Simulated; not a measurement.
# P2Br4, PBE: a self-consistent calculation at fixed positions

Program: an electronic-structure code (development build), plane waves with its own PAW datasets. The cell is a known structure type with other elements put in, then strained and with its atoms displaced. It was generated, and needn't be a real material.

## Input

Lengths are in Å, energies in eV and positions fractional. Keys for the starting density, mixing and convergence are left out.

```yaml
crystal:
  lattice:
    - [4.275917, -0.043543, -0.14585]
    - [0.897278, 6.618453, -0.147012]
    - [1.72095, 0.719206, 6.441973]
  atoms:
    - { symbol: P, position: [0.61862, 0.141573, 0.973466] }
    - { symbol: P, position: [0.395926, 0.857574, 0.043959] }
    - { symbol: Br, position: [0.446071, 0.224373, 0.658935] }
    - { symbol: Br, position: [0.543428, 0.775835, 0.340435] }
    - { symbol: Br, position: [0.179304, 0.310978, 0.198381] }
    - { symbol: Br, position: [0.814501, 0.688197, 0.810364] }
kpoints:
  mp_grid: { grid: [4, 3, 3], shift: [0.0, 0.5, 0.5] }
magnetization:
  spin_polarized: false
scf:
  occupations: { method: fermi_dirac }
  lower_state_search: "off"
hamiltonian:
  pseudopotentials: { kind: paw }
  xc: pbe
basis:
  ecutwfc: 420
```

## Result

- Free energy: -12645.6564 eV per cell, -2107.6094 eV per atom (its zero depends on the PAW datasets)
- Energy extrapolated to zero smearing: -12645.6563 eV per cell
- Valence electrons: 38
- k-points at the start of the run: 19
- Spin: not polarised

Electrons near each atom are the smooth valence density's integral over a sphere (radii in Å: P 1.39, Br 1.40). The spheres may overlap, only waves up to 11 Å⁻¹ are summed, and the values aren't ionic charges.

| Atom | Electrons |
|---|---|
| P 1 | 4.42 |
| P 2 | 4.60 |
| Br 3 | 6.01 |
| Br 4 | 6.11 |
| Br 5 | 6.01 |
| Br 6 | 6.02 |

Long-wave Fourier components of the smooth valence density, as its integral over the cell times exp(-iG·r), in electrons:

| h k l | d, Å | Re | Im |
|---|---|---|---|
| 0 1 0 | 6.598 | 2.44 | -0.01 |
| 0 0 1 | 6.509 | 5.36 | -0.50 |
| 0 1 1 | 4.870 | 2.46 | 0.02 |
| 0 1 -1 | 4.428 | 0.87 | 0.42 |
| 1 0 0 | 4.150 | -8.85 | -0.04 |
| 1 0 1 | 3.891 | -4.00 | 0.69 |
| 1 1 0 | 3.686 | -10.9 | -0.29 |
| 1 1 1 | 3.599 | -7.53 | -0.06 |
| 1 -1 0 | 3.362 | 1.68 | 0.30 |
| 0 2 0 | 3.299 | -11.8 | 0.01 |
| 0 0 2 | 3.254 | -4.12 | -0.15 |
| 1 0 -1 | 3.206 | 5.80 | 0.30 |
| 1 -1 1 | 3.149 | 6.90 | 0.45 |
| 0 2 1 | 3.062 | 6.87 | -0.03 |

This state isn't known to be the ground state.
